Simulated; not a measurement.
# Ge2YbCo2, PBE0: a self-consistent calculation at fixed positions

Program: an electronic-structure code (development build), plane waves with its own PAW datasets. The cell is a known structure type with other elements put in, at an estimated volume. It was generated, and needn't be a real material.

## Input

Lengths are in Å, energies in eV and positions fractional. Keys for the starting density, mixing and convergence are left out.

```yaml
crystal:
  lattice:
    - [0.0, 4.048175, 0.0]
    - [4.048175, 0.0, 0.0]
    - [2.024087, 2.024087, -4.970326]
  atoms:
    - { symbol: Ge, position: [0.376, 0.376, 0.248] }
    - { symbol: Ge, position: [0.624, 0.624, 0.752] }
    - { symbol: Yb, position: [0.0, 0.0, 0.0] }
    - { symbol: Co, position: [0.75, 0.25, 0.5] }
    - { symbol: Co, position: [0.25, 0.75, 0.5] }
kpoints:
  mp_grid: { grid: [3, 3, 2], shift: [0, 0, 0] }
magnetization:
  spin_polarized: false
scf:
  occupations: { method: fermi_dirac }
hamiltonian:
  pseudopotentials: { kind: paw }
  xc: pbe0
basis:
  ecutwfc: 420
```

## Result

The hybrid ran on the mesh above. Its free energy and density were then corrected to a 5×5×4 mesh, by adding the change that a PBE run showed between the two meshes.

- Free energy: -32633.0050 eV per cell, -6526.6010 eV per atom (its zero depends on the PAW datasets)
- Valence electrons: 86
- k-points at the start of the run: 8
- Spin: not polarised

Electrons near each atom are the smooth valence density's integral over a sphere (radii in Å: Ge 1.40, Yb 1.40, Co 1.39). The spheres may overlap, only waves up to 11 Å⁻¹ are summed, and the values aren't ionic charges.

| Atom | Electrons |
|---|---|
| Ge 1 | 13.24 |
| Ge 2 | 13.24 |
| Yb 3 | 22.09 |
| Co 4 | 16.76 |
| Co 5 | 16.76 |

Long-wave Fourier components of the smooth valence density, as its integral over the cell times exp(-iG·r), in electrons:

| h k l | d, Å | Re | Im |
|---|---|---|---|
| 0 0 1 | 4.970 | -9.58 | 0.00 |
| 0 1 0 | 3.749 | 3.11 | 0.00 |
| 0 1 1 | 3.749 | 3.11 | 0.00 |
| 1 0 0 | 3.749 | 3.11 | 0.00 |
| 1 0 1 | 3.749 | 3.11 | 0.00 |
| 1 -1 0 | 2.862 | 10.2 | 0.00 |
| 1 1 1 | 2.862 | 10.2 | 0.00 |
| 0 1 -1 | 2.564 | 27.0 | 0.00 |
| 1 0 -1 | 2.564 | 27.0 | 0.00 |
| 0 1 2 | 2.564 | 27.0 | 0.00 |
| 1 0 2 | 2.564 | 27.0 | 0.00 |
| 0 0 2 | 2.485 | 19.8 | 0.00 |
| 1 1 0 | 2.481 | 37.3 | 0.00 |
| 1 1 2 | 2.481 | 37.3 | 0.00 |

This state isn't known to be the ground state.
